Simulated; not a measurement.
# Sc2Hg6, a composed functional: a self-consistent calculation at fixed positions

Program: an electronic-structure code (development build), plane waves with its own PAW datasets. The cell is a known structure type with other elements put in, at an estimated volume. It was generated, and needn't be a real material.

## Input

Lengths are in Å, energies in eV and positions fractional. Keys for the starting density, mixing and convergence are left out.

```yaml
crystal:
  lattice:
    - [3.273587, 5.670019, 0.0]
    - [-3.273587, 5.670019, 0.0]
    - [0.0, 0.0, 5.0195]
  atoms:
    - { symbol: Sc, position: [0.3333, 0.3334, 0.25] }
    - { symbol: Sc, position: [0.6666, 0.6667, 0.75] }
    - { symbol: Hg, position: [0.833, 0.833, 0.25] }
    - { symbol: Hg, position: [0.167, 0.666, 0.75] }
    - { symbol: Hg, position: [0.334, 0.833, 0.25] }
    - { symbol: Hg, position: [0.167, 0.167, 0.75] }
    - { symbol: Hg, position: [0.833, 0.334, 0.25] }
    - { symbol: Hg, position: [0.666, 0.167, 0.75] }
kpoints:
  mp_grid: { grid: [3, 3, 4], shift: [0.0, 0.0, 0.5] }
magnetization:
  spin_polarized: false
scf:
  occupations: { method: fermi_dirac }
  lower_state_search: "off"
hamiltonian:
  pseudopotentials: { kind: paw }
  xc:
    exchange: { pbe: { weight: 1.0, kappa: 1.099, mu: 0.1863 } }
    correlation: lyp
basis:
  ecutwfc: 420
```

## Result

- Free energy: -86759.2452 eV per cell, -10844.9056 eV per atom (its zero depends on the PAW datasets)
- Energy extrapolated to zero smearing: -86759.1826 eV per cell
- Valence electrons: 142
- k-points at the start of the run: 8
- Spin: not polarised

Electrons near each atom are the smooth valence density's integral over a sphere (radii in Å: Sc 1.40, Hg 1.40). The spheres may overlap, only waves up to 11 Å⁻¹ are summed, and the values aren't ionic charges.

| Atom | Electrons |
|---|---|
| Sc 1 | 9.33 |
| Sc 2 | 9.33 |
| Hg 3 | 18.60 |
| Hg 4 | 18.60 |
| Hg 5 | 18.60 |
| Hg 6 | 18.60 |
| Hg 7 | 18.60 |
| Hg 8 | 18.60 |

Long-wave Fourier components of the smooth valence density, as its integral over the cell times exp(-iG·r), in electrons:

| h k l | d, Å | Re | Im |
|---|---|---|---|
| 0 1 0 | 5.670 | 7.99 | 0.00 |
| 1 0 0 | 5.670 | 7.99 | 0.00 |
| 1 1 0 | 5.670 | 8.00 | 0.00 |
| 0 1 1 | 3.758 | 12.7 | 0.00 |
| 0 1 -1 | 3.758 | -12.7 | 0.00 |
| 1 0 1 | 3.758 | 12.7 | 0.00 |
| 1 0 -1 | 3.758 | -12.7 | 0.00 |
| 1 1 1 | 3.758 | -12.7 | 0.00 |
| 1 1 -1 | 3.758 | 12.7 | 0.00 |
| 1 -1 0 | 3.274 | -13.5 | 0.01 |
| 1 2 0 | 3.274 | -13.5 | 0.00 |
| 2 1 0 | 3.274 | -13.5 | 0.00 |
| 0 2 0 | 2.835 | -41.6 | 0.00 |
| 2 0 0 | 2.835 | -41.6 | 0.00 |

This state isn't known to be the ground state.
